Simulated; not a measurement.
# W2S2H2, PBEsol: a self-consistent calculation at fixed positions

Program: an electronic-structure code (development build), plane waves with its own PAW datasets. The cell is a known structure type with other elements put in, at an estimated volume. It was generated, and needn't be a real material.

## Input

Lengths are in Å, energies in eV and positions fractional. Keys for the starting density, mixing and convergence are left out.

```yaml
crystal:
  lattice:
    - [-6.30710997, 0.0, 0.0]
    - [0.0, -2.87775019, 2.82467588]
    - [0.0, 2.87775019, 2.82467588]
  atoms:
    - { symbol: W, position: [0.5, 0.50166, 0.50166], spin: 1, spin_axis: [1.0, 0.0, 0.0] }
    - { symbol: W, position: [0.0, 0.50166, 0.50166], spin: 1, spin_axis: [-0.5, 0.86602, 0.0] }
    - { symbol: S, position: [0.25, 0.47534, 0.99876] }
    - { symbol: S, position: [0.75, 0.99876, 0.47534] }
    - { symbol: H, position: [0.75, 0.98349, 0.13309] }
    - { symbol: H, position: [0.25, 0.13309, 0.98349] }
kpoints:
  mp_grid: { grid: [3, 5, 5], shift: [0.0, 0.5, 0.5] }
magnetization:
  noncollinear: true
  spin_orbit: false
scf:
  occupations: { method: fermi_dirac }
hamiltonian:
  pseudopotentials: { kind: paw }
  xc: pbesol
basis:
  ecutwfc: 420
```

## Result

- Free energy: -22307.4232 eV per cell, -3717.9039 eV per atom (its zero depends on the PAW datasets)
- Energy extrapolated to zero smearing: -22307.3305 eV per cell
- Valence electrons: 42
- k-points at the start of the run: 18
- Spin: spinor wavefunctions
- Total spin moment of the cell: about (1.2, 2.1, 0.0) μB

Electrons near each atom are the smooth valence density's integral over a sphere (radii in Å: W 1.40, S 1.32, H 0.66). The spheres may overlap, only waves up to 11 Å⁻¹ are summed, and the values aren't ionic charges. The spin moments are the program's own, under a smooth weight round each atom that overlaps its neighbours', so an atom can show some of a neighbour's spin and they needn't add up to the total.

| Atom | Electrons | Spin moment (x, y, z), μB |
|---|---|---|
| W 1 | 12.19 | 0.36, 0.62, 0.00 |
| W 2 | 12.19 | 0.35, 0.62, 0.00 |
| S 3 | 5.65 | 0.03, 0.05, 0.00 |
| S 4 | 5.65 | 0.03, 0.05, 0.00 |
| H 5 | 0.71 | 0.02, 0.04, 0.00 |
| H 6 | 0.71 | 0.02, 0.04, 0.00 |

Long-wave Fourier components of the smooth valence density, as its integral over the cell times exp(-iG·r), in electrons:

| h k l | d, Å | Re | Im |
|---|---|---|---|
| 0 0 1 | 4.032 | -17.8 | -0.83 |
| 0 1 0 | 4.032 | -17.8 | -0.83 |
| 1 0 1 | 3.397 | 1.10 | -6.25 |
| 1 0 -1 | 3.397 | -1.10 | -6.25 |
| 1 1 0 | 3.397 | -1.10 | 6.25 |
| 1 -1 0 | 3.397 | 1.10 | 6.25 |
| 2 0 0 | 3.154 | 8.60 | 0.00 |
| 0 1 -1 | 2.878 | 9.92 | 0.00 |
| 0 1 1 | 2.825 | 9.94 | -1.91 |
| 1 1 -1 | 2.618 | -1.52 | 0.00 |
| 1 -1 1 | 2.618 | 1.52 | 0.00 |
| 2 0 1 | 2.484 | -12.2 | 0.76 |
| 2 0 -1 | 2.484 | -12.2 | -0.76 |
| 2 1 0 | 2.484 | -12.2 | 0.76 |

This state isn't known to be the ground state.
